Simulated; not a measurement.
# Y2N3, Hartree-Fock: a self-consistent calculation at fixed positions

Program: an electronic-structure code (development build), plane waves with its own PAW datasets. The cell is a known structure type with other elements put in, at an estimated volume. It was generated, and needn't be a real material.

## Input

Lengths are in Å, energies in eV and positions fractional. Keys for the starting density, mixing and convergence are left out.

```yaml
crystal:
  lattice:
    - [3.780108, 0.0, 0.0]
    - [-1.890054, 3.273672, 0.0]
    - [0.0, 0.0, 5.916262]
  atoms:
    - { symbol: "Y", position: [0.3333, 0.6667, 0.25] }
    - { symbol: "Y", position: [0.6667, 0.3333, 0.75] }
    - { symbol: "N", position: [0.25, 0.25, 0.0] }
    - { symbol: "N", position: [0.75, 0.0, 0.0] }
    - { symbol: "N", position: [0.0, 0.75, 0.0] }
kpoints:
  mp_grid: { grid: [4, 4, 2], shift: [0, 0, 0] }
magnetization:
  spin_polarized: false
scf:
  occupations: { method: fermi_dirac }
hamiltonian:
  pseudopotentials: { kind: paw }
  xc: hf
basis:
  ecutwfc: 420
```

## Result

The hybrid ran on the mesh above. Its free energy and density were then corrected to a 6×6×3 mesh, by adding the change that a PBE run showed between the two meshes.

- Free energy: -8734.8371 eV per cell, -1746.9674 eV per atom (its zero depends on the PAW datasets)
- Valence electrons: 37
- k-points at the start of the run: 14
- Spin: not polarised

Electrons near each atom are the smooth valence density's integral over a sphere (radii in Å: Y 1.40, N 1.02). The spheres may overlap, only waves up to 11 Å⁻¹ are summed, and the values aren't ionic charges.

| Atom | Electrons |
|---|---|
| Y 1 | 9.34 |
| Y 2 | 9.34 |
| N 3 | 5.18 |
| N 4 | 5.19 |
| N 5 | 5.19 |

Long-wave Fourier components of the smooth valence density, as its integral over the cell times exp(-iG·r), in electrons:

| h k l | d, Å | Re | Im |
|---|---|---|---|
| 0 0 1 | 5.916 | 13.6 | 0.00 |
| 0 1 0 | 3.274 | -2.18 | 0.00 |
| 1 0 0 | 3.274 | -2.18 | 0.00 |
| 1 -1 0 | 3.274 | -2.19 | 0.00 |
| 0 0 2 | 2.958 | -0.11 | 0.00 |
| 0 1 1 | 2.864 | 11.6 | 0.00 |
| 0 1 -1 | 2.864 | -5.79 | 0.00 |
| 1 0 1 | 2.864 | -5.79 | 0.00 |
| 1 0 -1 | 2.864 | 11.6 | 0.00 |
| 1 -1 1 | 2.864 | 11.6 | 0.00 |
| 1 -1 -1 | 2.864 | -5.78 | 0.00 |
| 0 1 2 | 2.195 | 5.55 | 0.00 |
| 0 1 -2 | 2.195 | 5.69 | 0.00 |
| 1 0 2 | 2.195 | 5.69 | 0.00 |

This state isn't known to be the ground state.
